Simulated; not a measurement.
# Ga9Ru3Tm3, PBE: a self-consistent calculation at fixed positions

Program: an electronic-structure code (development build), plane waves with its own PAW datasets. The cell is strained, with displaced atoms. It was generated, and needn't be a real material.

## Input

Lengths are in Å, energies in eV and positions fractional. Keys for the starting density, mixing and convergence are left out.

```yaml
crystal:
  lattice:
    - [6.162468, -0.15529, 0.263038]
    - [-0.15529, 6.187101, -0.147811]
    - [0.263038, -0.147811, 6.177606]
  atoms:
    - { symbol: Ga, position: [0.494681, 0.481222, 0.492519] }
    - { symbol: Ga, position: [0.221208, 0.207269, 0.22592] }
    - { symbol: Ga, position: [0.808615, 0.216602, 0.203343] }
    - { symbol: Ga, position: [0.797038, 0.781532, 0.20658] }
    - { symbol: Ga, position: [0.201459, 0.785978, 0.252193] }
    - { symbol: Ga, position: [0.224303, 0.80186, 0.780681] }
    - { symbol: Ga, position: [0.772649, 0.782516, 0.790908] }
    - { symbol: Ga, position: [0.807119, 0.230682, 0.810172] }
    - { symbol: Ga, position: [0.207248, 0.214419, 0.765174] }
    - { symbol: Ru, position: [0.470707, 0.006217, 0.01243] }
    - { symbol: Ru, position: [0.988821, 0.509286, 0.986578] }
    - { symbol: Ru, position: [0.014638, 0.980219, 0.489582] }
    - { symbol: Tm, position: [0.015491, 0.512537, 0.461066] }
    - { symbol: Tm, position: [0.500241, 0.00011, 0.509126] }
    - { symbol: Tm, position: [0.493269, 0.486422, 0.983946] }
kpoints:
  mp_grid: { grid: [3, 3, 3], shift: [0.5, 0.0, 0.5] }
magnetization:
  spin_polarized: false
scf:
  occupations: { method: fermi_dirac }
  lower_state_search: "off"
hamiltonian:
  pseudopotentials: { kind: paw }
  xc: pbe
basis:
  ecutwfc: 420
```

## Result

- Free energy: -90419.9372 eV per cell, -6027.9958 eV per atom (its zero depends on the PAW datasets)
- Energy extrapolated to zero smearing: -90419.3863 eV per cell
- Valence electrons: 234
- k-points at the start of the run: 14
- Spin: not polarised

Electrons near each atom are the smooth valence density's integral over a sphere (radii in Å: Ga 1.40, Ru 1.40, Tm 1.40). The spheres may overlap, only waves up to 11 Å⁻¹ are summed, and the values aren't ionic charges.

| Atom | Electrons |
|---|---|
| Ga 1 | 12.01 |
| Ga 2 | 12.67 |
| Ga 3 | 12.44 |
| Ga 4 | 12.45 |
| Ga 5 | 12.99 |
| Ga 6 | 12.46 |
| Ga 7 | 12.32 |
| Ga 8 | 12.60 |
| Ga 9 | 12.48 |
| Ru 10 | 15.45 |
| Ru 11 | 15.58 |
| Ru 12 | 15.69 |
| Tm 13 | 21.29 |
| Tm 14 | 21.19 |
| Tm 15 | 21.14 |

Long-wave Fourier components of the smooth valence density, as its integral over the cell times exp(-iG·r), in electrons:

| h k l | d, Å | Re | Im |
|---|---|---|---|
| 0 1 0 | 6.176 | 2.49 | 0.17 |
| 0 0 1 | 6.156 | 1.04 | -3.55 |
| 1 0 0 | 6.141 | 5.85 | -7.02 |
| 1 0 1 | 4.541 | -16.3 | 0.48 |
| 1 -1 0 | 4.461 | -15.2 | -9.06 |
| 0 1 -1 | 4.461 | -18.6 | -6.41 |
| 0 1 1 | 4.266 | -16.4 | -4.20 |
| 1 1 0 | 4.255 | -16.7 | -0.34 |
| 1 0 -1 | 4.177 | -14.0 | 16.6 |
| 1 -1 1 | 3.783 | 6.31 | 4.17 |
| 1 1 1 | 3.546 | 14.2 | -2.61 |
| 1 -1 -1 | 3.463 | 11.5 | -3.03 |
| 1 1 -1 | 3.457 | 3.85 | -7.33 |
| 0 2 0 | 3.088 | 19.8 | 5.07 |

This state isn't known to be the ground state.
